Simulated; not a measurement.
# Si2Ti6BO, r2SCAN: a self-consistent calculation at fixed positions

Program: an electronic-structure code (development build), plane waves with its own PAW datasets. The cell is a crystal's, with a point defect. It was generated, and needn't be a real material.

## Input

Lengths are in Å, energies in eV and positions fractional. Keys for the starting density, mixing and convergence are left out.

```yaml
crystal:
  lattice:
    - [3.425904, 5.952656, -0.010066]
    - [-3.595481, 6.050562, 0.047474]
    - [-0.028237, 0.010599, 3.42724]
  atoms:
    - { symbol: Si, position: [0.321995, 0.329215, 0.498386] }
    - { symbol: Si, position: [0.663286, 0.661333, 0.519865] }
    - { symbol: Ti, position: [0.608334, 0.398743, 0.022668] }
    - { symbol: Ti, position: [0.395481, 0.991373, 0.976015] }
    - { symbol: Ti, position: [0.001518, 0.596795, 0.015669] }
    - { symbol: Ti, position: [0.233708, 0.768183, 0.507268] }
    - { symbol: Ti, position: [0.755833, 0.997992, 0.500549] }
    - { symbol: Ti, position: [0.994044, 0.23126, 0.525007] }
    - { symbol: B, position: [0.996146, 0.999031, 0.99195] }
    - { symbol: O, position: [0.467236, 0.699086, 0.100175] }
kpoints:
  mp_grid: { grid: [3, 3, 5], shift: [0.0, 0.5, 0.5] }
magnetization:
  spin_polarized: false
scf:
  occupations: { method: fermi_dirac }
  lower_state_search: "off"
hamiltonian:
  pseudopotentials: { kind: paw }
  xc: r2scan
total_charge: 2
basis:
  ecutwfc: 500
```

## Result

- Free energy: -17059.8581 eV per cell, -1705.9858 eV per atom (its zero depends on the PAW datasets)
- Energy extrapolated to zero smearing: -17059.7178 eV per cell
- Valence electrons: 87
- k-points at the start of the run: 23
- Spin: not polarised

Electrons near each atom are the smooth valence density's integral over a sphere (radii in Å: Si 1.40, Ti 1.40, B 1.15, O 0.95). The spheres may overlap, only waves up to 11 Å⁻¹ are summed, and the values aren't ionic charges.

| Atom | Electrons |
|---|---|
| Si 1 | 3.30 |
| Si 2 | 3.66 |
| Ti 3 | 11.05 |
| Ti 4 | 11.00 |
| Ti 5 | 10.61 |
| Ti 6 | 11.01 |
| Ti 7 | 10.73 |
| Ti 8 | 10.81 |
| B 9 | 2.72 |
| O 10 | 5.89 |

Long-wave Fourier components of the smooth valence density, as its integral over the cell times exp(-iG·r), in electrons:

| h k l | d, Å | Re | Im |
|---|---|---|---|
| 0 1 0 | 6.134 | 4.17 | 5.55 |
| 1 1 0 | 6.000 | 8.48 | -6.10 |
| 1 0 0 | 5.986 | 0.31 | -0.67 |
| 1 2 0 | 3.518 | -8.61 | -0.02 |
| 1 -1 0 | 3.509 | -12.8 | 2.07 |
| 2 1 0 | 3.434 | -15.0 | 6.45 |
| 0 0 1 | 3.427 | 2.22 | -1.57 |
| 0 2 0 | 3.067 | 2.02 | -1.41 |
| 0 1 1 | 3.014 | -9.24 | 7.01 |
| 2 2 0 | 3.000 | 2.07 | -6.24 |
| 2 0 0 | 2.993 | 7.68 | 1.11 |
| 1 0 -1 | 2.988 | -14.1 | -3.67 |
| 1 1 1 | 2.983 | -8.28 | -5.91 |
| 0 1 -1 | 2.970 | -14.8 | -0.15 |

This state isn't known to be the ground state.
